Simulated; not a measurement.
# SeC2H5, r2SCAN: a self-consistent calculation at fixed positions

Program: an electronic-structure code (development build), plane waves with its own PAW datasets. The system is an isolated atom, molecule or cluster in a periodic box.

## Input

Lengths are in Å, energies in eV and positions fractional. Keys for the starting density, mixing and convergence are left out.

```yaml
crystal:
  lattice:
    - [12.8587, 0.0, 0.0]
    - [0.0, 9.91035, 0.0]
    - [0.0, 0.0, 10.234329]
  atoms:
    - { symbol: Se, position: [0.512960116, 0.43941704, 0.585592542] }
    - { symbol: C, position: [0.395453814, 0.49046387, 0.479673777] }
    - { symbol: C, position: [0.613929896, 0.538591025, 0.485329182], spin: 1.0 }
    - { symbol: H, position: [0.377126839, 0.411457847, 0.414407458] }
    - { symbol: H, position: [0.333992508, 0.510957645, 0.547502169] }
    - { symbol: H, position: [0.41621242, 0.568144219, 0.417683321] }
    - { symbol: H, position: [0.666007492, 0.588542153, 0.552934298] }
    - { symbol: H, position: [0.663299391, 0.477635474, 0.425370004] }
kpoints:
  mp_grid: { grid: [1, 1, 1], shift: [0.0, 0.0, 0.0] }
magnetization:
  spin_polarized: true
scf:
  occupations: { method: fermi_dirac, width: 0.0453 }
hamiltonian:
  pseudopotentials: { kind: paw }
  xc: r2scan
basis:
  ecutwfc: 500
```

## Result

- Free energy: -6059.2827 eV per cell, -757.4103 eV per atom (its zero depends on the PAW datasets)
- Energy extrapolated to zero smearing: -6059.2827 eV per cell
- Valence electrons: 29
- k-points at the start of the run: 1
- Spin: collinear
- Total spin moment of the cell: about 1.0 μB

Electrons near each atom are the smooth valence density's integral over a sphere (radii in Å: Se 1.40, C 1.06, H 0.66). The spheres may overlap, only waves up to 11 Å⁻¹ are summed, and the values aren't ionic charges. The spin moments are the program's own, from other spheres that don't overlap.

| Atom | Electrons | Spin moment, μB |
|---|---|---|
| Se 1 | 15.35 | 0.02 |
| C 2 | 4.59 | 0.01 |
| C 3 | 4.09 | 0.16 |
| H 4 | 0.93 | 0.00 |
| H 5 | 0.90 | 0.00 |
| H 6 | 0.95 | 0.00 |
| H 7 | 0.89 | -0.01 |
| H 8 | 0.90 | 0.01 |

Long-wave Fourier components of the smooth valence density, as its integral over the cell times exp(-iG·r), in electrons:

| h k l | d, Å | Re | Im |
|---|---|---|---|
| 1 0 0 | 12.859 | -24.7 | 1.14 |
| 0 0 1 | 10.234 | -25.1 | 6.30 |
| 0 1 0 | 9.910 | -26.1 | -4.69 |
| 1 0 1 | 8.008 | 20.3 | -7.42 |
| 1 0 -1 | 8.008 | 22.1 | 5.47 |
| 1 1 0 | 7.850 | 21.5 | 3.95 |
| 1 -1 0 | 7.850 | 22.8 | -5.79 |
| 0 1 1 | 7.120 | 25.2 | -1.81 |
| 0 1 -1 | 7.120 | 20.1 | 9.35 |
| 2 0 0 | 6.429 | 15.1 | -1.62 |
| 1 1 1 | 6.229 | -20.3 | 2.76 |
| 1 1 -1 | 6.229 | -16.5 | -9.14 |
| 1 -1 1 | 6.229 | -16.3 | 10.2 |
| 1 -1 -1 | 6.229 | -23.1 | -0.76 |

This state isn't known to be the ground state.
